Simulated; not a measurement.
# Cs2Ni2Cl6, PBE +U: a self-consistent calculation at fixed positions

Program: an electronic-structure code (development build), plane waves with its own PAW datasets. The cell is a slab in vacuum. It was generated, and needn't be a real material.

## Input

Lengths are in Å, energies in eV and positions fractional. Keys for the starting density, mixing and convergence are left out.

```yaml
crystal:
  lattice:
    - [7.153492, 0.0, 0.0]
    - [-3.873049, -6.352872, 0.0]
    - [0.0, 0.0, 17.29474]
  atoms:
    - { symbol: Cs, position: [0.660861, 0.32478, 0.130038] }
    - { symbol: Cs, position: [0.327949, 0.64275, 0.290101] }
    - { symbol: Ni, position: [0.014157, 0.9979, 0.203062], spin: 2.0 }
    - { symbol: Ni, position: [0.007429, 1.4e-05, 0.032912], spin: 2.0 }
    - { symbol: Cl, position: [0.304455, 0.128489, 0.289983] }
    - { symbol: Cl, position: [0.169918, 0.843082, 0.131232] }
    - { symbol: Cl, position: [0.819964, 0.653939, 0.292078] }
    - { symbol: Cl, position: [0.691755, 0.827781, 0.124165] }
    - { symbol: Cl, position: [0.844383, 0.133913, 0.289492] }
    - { symbol: Cl, position: [0.163902, 0.291044, 0.123963] }
kpoints:
  mp_grid: { grid: [3, 3, 1], shift: [0.5, 0.0, 0.0] }
magnetization:
  spin_polarized: true
  magnetic_field: -320.73
scf:
  occupations: { method: fermi_dirac }
hamiltonian:
  pseudopotentials: { kind: paw }
  xc: pbe
  hubbard:
    projectors: all-electron-ortho-atomic
    sites: [{ species: Ni, l: d, u_eff: 3.86 }]
basis:
  ecutwfc: 420
```

## Result

- Free energy: -29504.6978 eV per cell, -2950.4698 eV per atom (its zero depends on the PAW datasets)
- Energy extrapolated to zero smearing: -29504.5987 eV per cell
- Valence electrons: 96
- k-points at the start of the run: 5
- Spin: collinear
- Total spin moment of the cell: about -2.7 μB

Electrons near each atom are the smooth valence density's integral over a sphere (radii in Å: Cs 1.40, Ni 1.38, Cl 1.28). The spheres may overlap, only waves up to 11 Å⁻¹ are summed, and the values aren't ionic charges. The spin moments are the program's own, from other spheres that don't overlap.

| Atom | Electrons | Spin moment, μB |
|---|---|---|
| Cs 1 | 6.68 | 0.00 |
| Cs 2 | 6.68 | 0.00 |
| Ni 3 | 17.34 | -1.49 |
| Ni 4 | 16.94 | -1.10 |
| Cl 5 | 6.15 | 0.06 |
| Cl 6 | 6.20 | -0.06 |
| Cl 7 | 6.11 | 0.08 |
| Cl 8 | 6.20 | -0.05 |
| Cl 9 | 6.13 | 0.06 |
| Cl 10 | 6.24 | -0.06 |

Long-wave Fourier components of the smooth valence density, as its integral over the cell times exp(-iG·r), in electrons:

| h k l | d, Å | Re | Im |
|---|---|---|---|
| 0 0 1 | 17.295 | 35.4 | -70.2 |
| 0 0 2 | 8.647 | -23.3 | -30.5 |
| 1 -1 0 | 6.356 | 36.6 | -3.33 |
| 0 1 0 | 6.353 | 35.4 | 0.10 |
| 1 0 0 | 6.108 | 34.0 | -2.41 |
| 1 -1 1 | 5.966 | 19.4 | -24.3 |
| 1 -1 -1 | 5.966 | 24.2 | 19.3 |
| 0 1 1 | 5.963 | 22.2 | -22.2 |
| 0 1 -1 | 5.963 | 21.4 | 19.7 |
| 0 0 3 | 5.765 | -0.41 | 1.81 |
| 1 0 1 | 5.759 | 18.7 | -20.6 |
| 1 0 -1 | 5.759 | 22.5 | 19.4 |
| 1 -1 2 | 5.121 | -2.76 | -15.8 |
| 1 -1 -2 | 5.121 | 3.85 | 17.0 |

This state isn't known to be the ground state.
